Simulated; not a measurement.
# TlAlF4Si2N6, a composed functional: a self-consistent calculation at fixed positions

Program: an electronic-structure code (development build), plane waves with its own PAW datasets. The cell is a stack of two films. It was generated, and needn't be a real material.

## Input

Lengths are in Å, energies in eV and positions fractional. Keys for the starting density, mixing and convergence are left out.

```yaml
crystal:
  lattice:
    - [3.572834, 0.064327, 0.042336]
    - [-0.064327, -3.63135, 0.069687]
    - [0.166999, -0.274888, 14.308558]
  atoms:
    - { symbol: Tl, position: [0.624025, 0.926803, 0.414285] }
    - { symbol: Al, position: [0.151385, 0.403815, 0.186963] }
    - { symbol: F, position: [0.562356, 0.457396, 0.182279] }
    - { symbol: F, position: [0.067905, 0.003873, 0.188412] }
    - { symbol: F, position: [0.150683, 0.415578, 0.044651] }
    - { symbol: F, position: [0.125544, 0.422142, 0.321283] }
    - { symbol: Si, position: [0.316532, 0.746271, 0.566587] }
    - { symbol: Si, position: [0.310394, 0.725278, 0.798238] }
    - { symbol: "N", position: [0.813639, 0.728674, 0.684136] }
    - { symbol: "N", position: [0.759992, 0.691844, 0.930146] }
    - { symbol: "N", position: [0.344695, 0.210799, 0.68255] }
    - { symbol: "N", position: [0.37799, 0.187371, 0.920748] }
    - { symbol: "N", position: [0.813885, 0.23321, 0.575436] }
    - { symbol: "N", position: [0.831586, 0.24827, 0.804045] }
kpoints:
  mp_grid: { grid: [5, 5, 2], shift: [0.5, 0.0, 0.5] }
magnetization:
  spin_polarized: false
scf:
  occupations: { method: fermi_dirac }
  lower_state_search: "off"
hamiltonian:
  pseudopotentials: { kind: paw }
  xc: { exchange: { slater: 0.75, rpbe: 0.25 }, correlation: pbesol }
basis:
  ecutwfc: 420
```

## Result

- Free energy: -18281.2329 eV per cell, -1305.8023 eV per atom (its zero depends on the PAW datasets)
- Energy extrapolated to zero smearing: -18281.1175 eV per cell
- Valence electrons: 82
- k-points at the start of the run: 25
- Spin: not polarised

Electrons near each atom are the smooth valence density's integral over a sphere (radii in Å: Tl 1.40, Al 1.40, F 0.96, Si 1.40, N 1.02). The spheres may overlap, only waves up to 11 Å⁻¹ are summed, and the values aren't ionic charges.

| Atom | Electrons |
|---|---|
| Tl 1 | 11.24 |
| Al 2 | 6.58 |
| F 3 | 6.86 |
| F 4 | 6.86 |
| F 5 | 6.57 |
| F 6 | 6.66 |
| Si 7 | 2.89 |
| Si 8 | 2.73 |
| N 9 | 4.27 |
| N 10 | 4.04 |
| N 11 | 4.26 |
| N 12 | 4.06 |
| N 13 | 4.29 |
| N 14 | 4.20 |

Long-wave Fourier components of the smooth valence density, as its integral over the cell times exp(-iG·r), in electrons:

| h k l | d, Å | Re | Im |
|---|---|---|---|
| 0 0 1 | 14.297 | -0.81 | -4.55 |
| 0 0 2 | 7.149 | -5.84 | -0.55 |
| 0 0 3 | 4.766 | 0.49 | 0.06 |
| 0 1 0 | 3.627 | -2.68 | -8.71 |
| 0 0 4 | 3.574 | -6.62 | 12.3 |
| 1 0 0 | 3.570 | 1.31 | 1.28 |
| 0 1 1 | 3.549 | -9.81 | -1.24 |
| 1 0 1 | 3.484 | -2.25 | -10.1 |
| 0 1 -1 | 3.484 | -9.27 | -7.35 |
| 1 0 -1 | 3.444 | 10.5 | -5.80 |
| 0 1 2 | 3.287 | -2.08 | 7.53 |
| 1 0 2 | 3.226 | -8.06 | -2.37 |
| 0 1 -2 | 3.185 | 6.00 | -1.48 |
| 1 0 -2 | 3.163 | 0.17 | 6.27 |

This state isn't known to be the ground state.
